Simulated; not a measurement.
# B2Ru3Sm, PBE: a self-consistent calculation at fixed positions

Program: an electronic-structure code (development build), plane waves with its own PAW datasets. The cell matches entry 1510820 of the Crystallography Open Database, at 0.987 times its volume per atom.

## Input

Lengths are in Å, energies in eV and positions fractional. Keys for the starting density, mixing and convergence are left out.

```yaml
crystal:
  lattice:
    - [5.512532, 0.0, 0.0]
    - [-2.756266, 4.773996, 0.0]
    - [0.0, 0.0, 2.984295]
  atoms:
    - { symbol: B, position: [0.3333, 0.6667, 0.0] }
    - { symbol: B, position: [0.6666, 0.3333, 0.0] }
    - { symbol: Ru, position: [0.5, 0.0, 0.5], spin: 2, spin_axis: [0.0, 0.0, 1.0] }
    - { symbol: Ru, position: [0.5, 0.5, 0.5], spin: -2, spin_axis: [0.0, 0.0, 1.0] }
    - { symbol: Ru, position: [0.0, 0.5, 0.5], spin: 2, spin_axis: [0.0, 0.0, 1.0] }
    - { symbol: Sm, position: [0.0, 0.0, 0.0], spin: -5, spin_axis: [0.0, 0.0, 1.0] }
kpoints:
  mp_grid: { grid: [4, 4, 6], shift: [0.0, 0.0, 0.5] }
magnetization:
  noncollinear: true
  spin_orbit: false
scf:
  occupations: { method: fermi_dirac, width: 0.0322 }
hamiltonian:
  pseudopotentials: { kind: paw }
  xc: pbe
basis:
  ecutwfc: 420
```

## Result

- Free energy: -26194.4883 eV per cell, -4365.7480 eV per atom (its zero depends on the PAW datasets)
- Energy extrapolated to zero smearing: -26194.4720 eV per cell
- Valence electrons: 70
- k-points at the start of the run: 30
- Spin: spinor wavefunctions
- Total spin moment of the cell: about (0.0, 0.0, -4.8) μB

Electrons near each atom are the smooth valence density's integral over a sphere (radii in Å: B 1.15, Ru 1.40, Sm 1.40). The spheres may overlap, only waves up to 11 Å⁻¹ are summed, and the values aren't ionic charges. The spin moments are the program's own, under a smooth weight round each atom that overlaps its neighbours', so an atom can show some of a neighbour's spin and they needn't add up to the total.

| Atom | Electrons | Spin moment (x, y, z), μB |
|---|---|---|
| B 1 | 3.21 | 0.00, 0.00, 0.03 |
| B 2 | 3.21 | 0.00, 0.00, 0.03 |
| Ru 3 | 15.53 | 0.00, 0.00, 0.21 |
| Ru 4 | 15.53 | 0.00, 0.00, 0.21 |
| Ru 5 | 15.53 | 0.00, 0.00, 0.21 |
| Sm 6 | 13.89 | 0.00, 0.00, -5.11 |

Long-wave Fourier components of the smooth valence density, as its integral over the cell times exp(-iG·r), in electrons:

| h k l | d, Å | Re | Im |
|---|---|---|---|
| 0 1 0 | 4.774 | -2.99 | 0.00 |
| 1 0 0 | 4.774 | -2.99 | 0.00 |
| 1 -1 0 | 4.774 | -2.99 | 0.00 |
| 0 0 1 | 2.984 | -17.4 | 0.00 |
| 1 1 0 | 2.756 | 1.31 | 0.00 |
| 1 -2 0 | 2.756 | 1.31 | 0.00 |
| 2 -1 0 | 2.756 | 1.31 | 0.00 |
| 0 1 1 | 2.530 | 14.3 | 0.00 |
| 0 1 -1 | 2.530 | 14.3 | 0.00 |
| 1 0 1 | 2.530 | 14.3 | 0.00 |
| 1 0 -1 | 2.530 | 14.3 | 0.00 |
| 1 -1 1 | 2.530 | 14.3 | 0.00 |
| 1 -1 -1 | 2.530 | 14.3 | 0.00 |
| 0 2 0 | 2.387 | 28.2 | 0.00 |

This state isn't known to be the ground state. An open f shell has many self-consistent states, and a run often ends in a higher one.
